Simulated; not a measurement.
# S8Cr6, LDA: a self-consistent calculation at fixed positions

Program: an electronic-structure code (development build), plane waves with its own PAW datasets. The cell is a known structure type with other elements put in, at an estimated volume. It was generated, and needn't be a real material. It carries a charge of -1 e.

## Input

Lengths are in Å, energies in eV and positions fractional. Keys for the starting density, mixing and convergence are left out.

```yaml
crystal:
  lattice:
    - [-3.795711, 3.795711, 3.795711]
    - [3.795711, -3.795711, 3.795711]
    - [3.795711, 3.795711, -3.795711]
  atoms:
    - { symbol: S, position: [0.166, 0.166, 0.166] }
    - { symbol: S, position: [0.834, 0.5, 0.0] }
    - { symbol: S, position: [0.5, 0.0, 0.334] }
    - { symbol: S, position: [0.0, 0.834, 0.5] }
    - { symbol: S, position: [0.334, 0.5, 0.0] }
    - { symbol: S, position: [0.666, 0.666, 0.666] }
    - { symbol: S, position: [0.0, 0.334, 0.5] }
    - { symbol: S, position: [0.5, 0.0, 0.834] }
    - { symbol: Cr, position: [0.25, 0.625, 0.375] }
    - { symbol: Cr, position: [0.375, 0.25, 0.625] }
    - { symbol: Cr, position: [0.75, 0.875, 0.125] }
    - { symbol: Cr, position: [0.125, 0.75, 0.875] }
    - { symbol: Cr, position: [0.625, 0.375, 0.25] }
    - { symbol: Cr, position: [0.875, 0.125, 0.75] }
kpoints:
  mp_grid: { grid: [4, 4, 4], shift: [0.0, 0.0, 0.0] }
magnetization:
  spin_polarized: false
scf:
  occupations: { method: fermi_dirac, width: 0.0105 }
  lower_state_search: "off"
hamiltonian:
  pseudopotentials: { kind: paw }
  xc: lda
total_charge: -1
basis:
  ecutwfc: 420
```

## Result

- Free energy: -26877.8655 eV per cell, -1919.8475 eV per atom (its zero depends on the PAW datasets)
- Energy extrapolated to zero smearing: -26877.8600 eV per cell
- Valence electrons: 133
- k-points at the start of the run: 8
- Spin: not polarised

Electrons near each atom are the smooth valence density's integral over a sphere (radii in Å: S 1.32, Cr 1.40). The spheres may overlap, only waves up to 11 Å⁻¹ are summed, and the values aren't ionic charges.

| Atom | Electrons |
|---|---|
| S 1 | 5.35 |
| S 2 | 5.35 |
| S 3 | 5.35 |
| S 4 | 5.35 |
| S 5 | 5.35 |
| S 6 | 5.35 |
| S 7 | 5.35 |
| S 8 | 5.35 |
| Cr 9 | 13.17 |
| Cr 10 | 13.17 |
| Cr 11 | 13.17 |
| Cr 12 | 13.17 |
| Cr 13 | 13.17 |
| Cr 14 | 13.17 |

Long-wave Fourier components of the smooth valence density, as the integral over the cell of the density times exp(-iG·r), in electrons:

| h k l | d, Å | Re | Im |
|---|---|---|---|
| 1 1 0 | 3.099 | 11.0 | 22.2 |
| 0 1 -2 | 3.099 | 11.0 | 22.2 |
| 0 2 -1 | 3.099 | -11.0 | 22.2 |
| 1 0 1 | 3.099 | 11.0 | 22.2 |
| 1 1 -2 | 3.099 | -11.0 | -22.2 |
| 1 -2 1 | 3.099 | -11.0 | -22.2 |
| 0 1 1 | 3.099 | 11.0 | 22.2 |
| 1 0 -2 | 3.099 | -11.0 | -22.2 |
| 1 -2 0 | 3.099 | 11.0 | 22.2 |
| 2 0 -1 | 3.099 | 11.0 | -22.2 |
| 2 -1 0 | 3.099 | -11.0 | 22.2 |
| 2 -1 -1 | 3.099 | -11.0 | 22.2 |
| 2 0 0 | 2.684 | -13.0 | 0.00 |
| 0 0 2 | 2.684 | -13.0 | 0.00 |

This state isn't known to be the ground state. Spin polarisation was switched off, and a magnetic state may lie much lower.
